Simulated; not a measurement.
# Se3, r2SCAN: a self-consistent calculation at fixed positions

Program: an electronic-structure code (development build), plane waves with its own PAW datasets. The cell matches entry 9008579 of the Crystallography Open Database, at 1.012 times its volume per atom.

## Input

Lengths are in Å, energies in eV and positions fractional. Keys for the starting density, mixing and convergence are left out.

```yaml
crystal:
  lattice:
    - [4.3723357, 0.0, 0.0]
    - [-2.18616283, 3.78655594, 0.0]
    - [0.0, 0.0, 4.96895803]
  atoms:
    - { symbol: Se, position: [0.217, 0.0, 0.16667] }
    - { symbol: Se, position: [0.0, 0.217, 0.83334] }
    - { symbol: Se, position: [0.783, 0.783, 0.5] }
kpoints:
  mp_grid: { grid: [5, 5, 4], shift: [0.0, 0.0, 0.5] }
magnetization:
  spin_polarized: false
scf:
  occupations: { method: fermi_dirac }
hamiltonian:
  pseudopotentials: { kind: paw }
  xc: r2scan
basis:
  ecutwfc: 500
```

## Result

- Free energy: -16434.3334 eV per cell, -5478.1111 eV per atom (its zero depends on the PAW datasets)
- Energy extrapolated to zero smearing: -16434.3334 eV per cell
- Valence electrons: 48
- k-points at the start of the run: 14
- Spin: not polarised

Electrons near each atom are the smooth valence density's integral over a sphere (radii in Å: Se 1.40). The spheres may overlap, only waves up to 11 Å⁻¹ are summed, and the values aren't ionic charges.

| Atom | Electrons |
|---|---|
| Se 1 | 15.02 |
| Se 2 | 15.02 |
| Se 3 | 15.02 |

Long-wave Fourier components of the smooth valence density, as its integral over the cell times exp(-iG·r), in electrons:

| h k l | d, Å | Re | Im |
|---|---|---|---|
| 1 -1 0 | 3.787 | 17.3 | 0.00 |
| 0 1 0 | 3.787 | 17.3 | 0.00 |
| 1 0 0 | 3.787 | 17.3 | 0.00 |
| 0 1 1 | 3.012 | 13.5 | -23.4 |
| 0 1 -1 | 3.012 | -4.84 | -8.39 |
| 1 0 1 | 3.012 | -4.84 | -8.39 |
| 1 0 -1 | 3.012 | 13.5 | -23.4 |
| 1 -1 1 | 3.012 | -27.0 | 0.00 |
| 1 -1 -1 | 3.012 | 9.69 | 0.00 |
| 1 -2 0 | 2.186 | -4.33 | -13.0 |
| 2 -1 0 | 2.186 | -4.33 | 13.0 |
| 1 1 0 | 2.186 | -4.33 | -13.0 |
| 0 1 2 | 2.077 | 3.76 | 6.51 |
| 0 1 -2 | 2.077 | -10.1 | 17.5 |

This state isn't known to be the ground state.
